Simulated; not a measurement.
# Tl4Se4, a composed functional: a self-consistent calculation at fixed positions

Program: an electronic-structure code (development build), plane waves with its own PAW datasets. The cell is strained, with displaced atoms. It was generated, and needn't be a real material.

## Input

Lengths are in Å, energies in eV and positions fractional. Keys for the starting density, mixing and convergence are left out.

```yaml
crystal:
  lattice:
    - [-3.991093, 3.987684, 3.444785]
    - [3.998938, -4.04924, 3.524299]
    - [3.958445, 4.016592, -3.515311]
  atoms:
    - { symbol: Tl, position: [0.263982, 0.287016, 0.019508] }
    - { symbol: Tl, position: [0.74493, 0.68608, 0.998325] }
    - { symbol: Tl, position: [0.780325, 0.256991, 0.483513] }
    - { symbol: Tl, position: [0.251293, 0.74997, 0.555127] }
    - { symbol: Se, position: [0.685906, 0.200676, 0.899966] }
    - { symbol: Se, position: [0.152754, 0.345437, 0.521303] }
    - { symbol: Se, position: [0.315051, 0.768843, 0.163157] }
    - { symbol: Se, position: [0.826106, 0.655085, 0.445329] }
kpoints:
  mp_grid: { grid: [4, 4, 3], shift: [0.5, 0.0, 0.5] }
magnetization:
  spin_polarized: false
scf:
  occupations: { method: fermi_dirac }
  lower_state_search: "off"
hamiltonian:
  pseudopotentials: { kind: paw }
  xc: { exchange: slater, correlation: lda }
basis:
  ecutwfc: 420
```

## Result

- Free energy: -66118.4842 eV per cell, -8264.8105 eV per atom (its zero depends on the PAW datasets)
- Energy extrapolated to zero smearing: -66118.4756 eV per cell
- Valence electrons: 116
- k-points at the start of the run: 24
- Spin: not polarised

Electrons near each atom are the smooth valence density's integral over a sphere (radii in Å: Tl 1.40, Se 1.40). The spheres may overlap, only waves up to 11 Å⁻¹ are summed, and the values aren't ionic charges.

| Atom | Electrons |
|---|---|
| Tl 1 | 11.19 |
| Tl 2 | 11.21 |
| Tl 3 | 11.57 |
| Tl 4 | 11.53 |
| Se 5 | 14.86 |
| Se 6 | 15.44 |
| Se 7 | 14.88 |
| Se 8 | 15.11 |

Long-wave Fourier components of the smooth valence density, as its integral over the cell times exp(-iG·r), in electrons:

| h k l | d, Å | Re | Im |
|---|---|---|---|
| 1 -1 0 | 5.666 | -16.6 | 2.87 |
| 0 0 1 | 5.620 | -7.83 | -5.33 |
| 0 1 -1 | 5.302 | -5.67 | -5.95 |
| 0 1 0 | 5.248 | -16.5 | 0.11 |
| 1 0 -1 | 5.237 | -14.6 | 2.83 |
| 1 0 0 | 5.210 | 3.98 | 0.86 |
| 1 -1 1 | 4.002 | 6.01 | -5.09 |
| 1 -1 -1 | 3.979 | 8.43 | -2.09 |
| 1 1 -1 | 3.484 | 15.9 | 4.06 |
| 1 -2 1 | 3.211 | 28.0 | -0.06 |
| 1 -2 0 | 3.193 | -31.2 | 0.14 |
| 0 1 -2 | 3.192 | -31.5 | -12.0 |
| 1 0 -2 | 3.171 | 47.2 | 6.60 |
| 2 -1 -1 | 3.168 | -17.0 | -1.76 |

This state isn't known to be the ground state.
